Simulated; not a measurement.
# Au2UIn, HSE06: a self-consistent calculation at fixed positions

Program: an electronic-structure code (development build), plane waves with its own PAW datasets. The cell matches entry 1510434 of the Crystallography Open Database, at 1.034 times its volume per atom.

## Input

Lengths are in Å, energies in eV and positions fractional. Keys for the starting density, mixing and convergence are left out.

```yaml
crystal:
  lattice:
    - [0.0, 3.523347, 3.523347]
    - [3.523347, 0.0, 3.523347]
    - [3.523347, 3.523347, 0.0]
  atoms:
    - { symbol: Au, position: [0.25, 0.25, 0.25] }
    - { symbol: Au, position: [0.75, 0.75, 0.75] }
    - { symbol: U, position: [0.5, 0.5, 0.5] }
    - { symbol: In, position: [0.0, 0.0, 0.0] }
kpoints:
  mp_grid: { grid: [3, 3, 3], shift: [0, 0, 0] }
magnetization:
  spin_polarized: false
scf:
  occupations: { method: fermi_dirac }
hamiltonian:
  pseudopotentials: { kind: paw }
  xc: hse06
basis:
  ecutwfc: 420
```

## Result

The hybrid ran on the mesh above. Its free energy and density were then corrected to a 5×5×5 mesh, by adding the change that a PBE run showed between the two meshes.

- Free energy: -45996.6806 eV per cell, -11499.1701 eV per atom (its zero depends on the PAW datasets)
- Valence electrons: 65
- k-points at the start of the run: 4
- Spin: not polarised

Electrons near each atom are the smooth valence density's integral over a sphere (radii in Å: Au 1.40, U 1.40, In 1.40). The spheres may overlap, only waves up to 11 Å⁻¹ are summed, and the values aren't ionic charges.

| Atom | Electrons |
|---|---|
| Au 1 | 17.95 |
| Au 2 | 17.95 |
| U 3 | 10.74 |
| In 4 | 11.45 |

Long-wave Fourier components of the smooth valence density, as the integral over the cell of the density times exp(-iG·r), in electrons:

| h k l | d, Å | Re | Im |
|---|---|---|---|
| 1 1 1 | 4.068 | 1.40 | 0.00 |
| 0 0 1 | 4.068 | 1.40 | 0.00 |
| 0 1 0 | 4.068 | 1.40 | 0.00 |
| 1 0 0 | 4.068 | 1.40 | 0.00 |
| 0 1 1 | 3.523 | -11.3 | 0.00 |
| 1 0 1 | 3.523 | -11.3 | 0.00 |
| 1 1 0 | 3.523 | -11.3 | 0.00 |
| 1 2 1 | 2.491 | 29.3 | 0.00 |
| 2 1 1 | 2.491 | 29.3 | 0.00 |
| 0 1 -1 | 2.491 | 29.3 | 0.00 |
| 1 0 -1 | 2.491 | 29.3 | 0.00 |
| 1 1 2 | 2.491 | 29.3 | 0.00 |
| 1 -1 0 | 2.491 | 29.3 | 0.00 |
| 1 2 2 | 2.125 | 2.73 | 0.00 |

This state isn't known to be the ground state.
